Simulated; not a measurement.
# Ni2CaMoO6, a composed functional: a self-consistent calculation at fixed positions

Program: an electronic-structure code (development build), plane waves with its own PAW datasets. The cell is a known structure type with other elements put in, at an estimated volume. It was generated, and needn't be a real material.

## Input

Lengths are in Å, energies in eV and positions fractional. Keys for the starting density, mixing and convergence are left out.

```yaml
crystal:
  lattice:
    - [0.0, 3.67352, 3.67352]
    - [3.67352, 0.0, 3.67352]
    - [3.67352, 3.67352, 0.0]
  atoms:
    - { symbol: Ni, position: [0.25, 0.25, 0.25] }
    - { symbol: Ni, position: [0.75, 0.75, 0.75] }
    - { symbol: Ca, position: [0.0, 0.0, 0.0] }
    - { symbol: Mo, position: [0.5, 0.5, 0.5] }
    - { symbol: O, position: [0.72814, 0.27186, 0.27186] }
    - { symbol: O, position: [0.27186, 0.72814, 0.27186] }
    - { symbol: O, position: [0.27186, 0.72814, 0.72814] }
    - { symbol: O, position: [0.72814, 0.27186, 0.72814] }
    - { symbol: O, position: [0.27186, 0.27186, 0.72814] }
    - { symbol: O, position: [0.72814, 0.72814, 0.27186] }
kpoints:
  mp_grid: { grid: [4, 4, 4], shift: [0.0, 0.0, 0.0] }
magnetization:
  spin_polarized: false
scf:
  occupations: { method: fermi_dirac, width: 0.0431 }
  lower_state_search: "off"
hamiltonian:
  pseudopotentials: { kind: paw }
  xc: { exchange: r2scan, correlation: pbe }
basis:
  ecutwfc: 500
```

## Result

- Free energy: -21873.9087 eV per cell, -2187.3909 eV per atom (its zero depends on the PAW datasets)
- Energy extrapolated to zero smearing: -21873.8388 eV per cell
- Valence electrons: 96
- k-points at the start of the run: 8
- Spin: not polarised

Electrons near each atom are the smooth valence density's integral over a sphere (radii in Å: Ni 1.38, Ca 1.40, Mo 1.40, O 0.95). The spheres may overlap, only waves up to 11 Å⁻¹ are summed, and the values aren't ionic charges.

| Atom | Electrons |
|---|---|
| Ni 1 | 16.77 |
| Ni 2 | 16.77 |
| Ca 3 | 10.00 |
| Mo 4 | 17.80 |
| O 5 | 6.01 |
| O 6 | 6.01 |
| O 7 | 6.01 |
| O 8 | 6.01 |
| O 9 | 6.01 |
| O 10 | 6.01 |

Long-wave Fourier components of the smooth valence density, as its integral over the cell times exp(-iG·r), in electrons:

| h k l | d, Å | Re | Im |
|---|---|---|---|
| 0 0 1 | 4.242 | -6.83 | 0.00 |
| 0 1 0 | 4.242 | -6.83 | 0.00 |
| 1 0 0 | 4.242 | -6.83 | 0.00 |
| 1 1 1 | 4.242 | -6.83 | 0.00 |
| 0 1 1 | 3.674 | -3.07 | 0.00 |
| 1 0 1 | 3.674 | -3.07 | 0.00 |
| 1 1 0 | 3.674 | -3.07 | 0.00 |
| 0 1 -1 | 2.598 | 29.1 | 0.00 |
| 1 0 -1 | 2.598 | 29.1 | 0.00 |
| 1 1 2 | 2.598 | 29.1 | 0.00 |
| 1 2 1 | 2.598 | 29.1 | 0.00 |
| 1 -1 0 | 2.598 | 29.1 | 0.00 |
| 2 1 1 | 2.598 | 29.1 | 0.00 |
| 0 1 2 | 2.215 | -0.10 | 0.00 |

This state isn't known to be the ground state.
